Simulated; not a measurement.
# F6TiAg, r2SCAN with spin-orbit coupling: a self-consistent calculation at fixed positions

Program: an electronic-structure code (development build), plane waves with its own PAW datasets. The cell is strained, with displaced atoms. It was generated, and needn't be a real material.

## Input

Lengths are in Å, energies in eV and positions fractional. Keys for the starting density, mixing and convergence are left out.

```yaml
crystal:
  lattice:
    - [5.045714, -0.007613, -0.010547]
    - [-2.412443, 4.301629, 0.024871]
    - [-0.128419, -2.817985, 4.633407]
  atoms:
    - { symbol: F, position: [0.552441, 0.448759, 0.721808] }
    - { symbol: F, position: [0.410158, 0.5726, 0.276295] }
    - { symbol: Ti, position: [0.523132, 0.039451, 0.510437], spin: 1, spin_axis: [-0.02367, -0.51949, 0.85415] }
    - { symbol: F, position: [0.254115, 0.871753, 0.712082] }
    - { symbol: F, position: [0.75585, 0.137122, 0.252137] }
    - { symbol: F, position: [0.861667, 0.149671, 0.730456] }
    - { symbol: F, position: [0.120524, 0.864604, 0.269945] }
    - { symbol: Ag, position: [0.0102, 0.013459, 0.021154] }
kpoints:
  mp_grid: { grid: [4, 5, 4], shift: [0.0, 0.0, 0.5] }
magnetization:
  noncollinear: true
  spin_orbit: true
scf:
  occupations: { method: gaussian, width: 0.0207 }
hamiltonian:
  pseudopotentials: { kind: paw_fr }
  xc: r2scan
basis:
  ecutwfc: 500
```

## Result

- Free energy: -14961.9995 eV per cell, -1870.2499 eV per atom (its zero depends on the PAW datasets)
- Energy extrapolated to zero smearing: -14961.9995 eV per cell
- Valence electrons: 73
- k-points at the start of the run: 80
- Spin: spinor wavefunctions
- Total spin moment of the cell: about (0.0, 0.5, -0.8) μB

Electrons near each atom are the smooth valence density's integral over a sphere (radii in Å: F 0.96, Ti 1.40, Ag 1.40). The spheres may overlap, only waves up to 11 Å⁻¹ are summed, and the values aren't ionic charges. The spin moments are the program's own, under a smooth weight round each atom that overlaps its neighbours', so an atom can show some of a neighbour's spin and they needn't add up to the total.

| Atom | Electrons | Spin moment (x, y, z), μB |
|---|---|---|
| F 1 | 6.79 | 0.00, 0.00, 0.00 |
| F 2 | 6.79 | 0.00, 0.01, -0.01 |
| Ti 3 | 12.90 | 0.00, 0.02, -0.03 |
| F 4 | 6.76 | 0.00, 0.05, -0.08 |
| F 5 | 6.79 | 0.00, 0.07, -0.12 |
| F 6 | 6.79 | 0.00, 0.03, -0.05 |
| F 7 | 6.78 | 0.00, 0.07, -0.12 |
| Ag 8 | 18.15 | 0.01, 0.32, -0.53 |

Long-wave Fourier components of the smooth valence density, as the integral over the cell of the density times exp(-iG·r), in electrons:

| h k l | d, Å | Re | Im |
|---|---|---|---|
| 0 0 1 | 4.646 | 0.98 | -1.68 |
| 1 0 0 | 4.188 | 3.76 | -0.60 |
| 1 -1 0 | 4.136 | 3.69 | 0.81 |
| 0 1 -1 | 4.090 | 1.11 | 1.75 |
| 1 0 -1 | 3.727 | 25.0 | 3.28 |
| 0 1 0 | 3.682 | 26.2 | -2.91 |
| 1 -1 1 | 3.631 | 26.7 | -0.08 |
| 1 -1 -1 | 2.735 | 13.7 | 3.07 |
| 1 0 1 | 2.724 | 16.9 | -3.63 |
| 0 1 -2 | 2.687 | 15.5 | 2.85 |
| 2 -1 0 | 2.522 | -0.18 | -2.62 |
| 1 1 -1 | 2.518 | 5.14 | -0.97 |
| 1 -2 1 | 2.466 | 4.82 | -1.27 |
| 1 0 -2 | 2.360 | 5.27 | 1.78 |

This state isn't known to be the ground state.
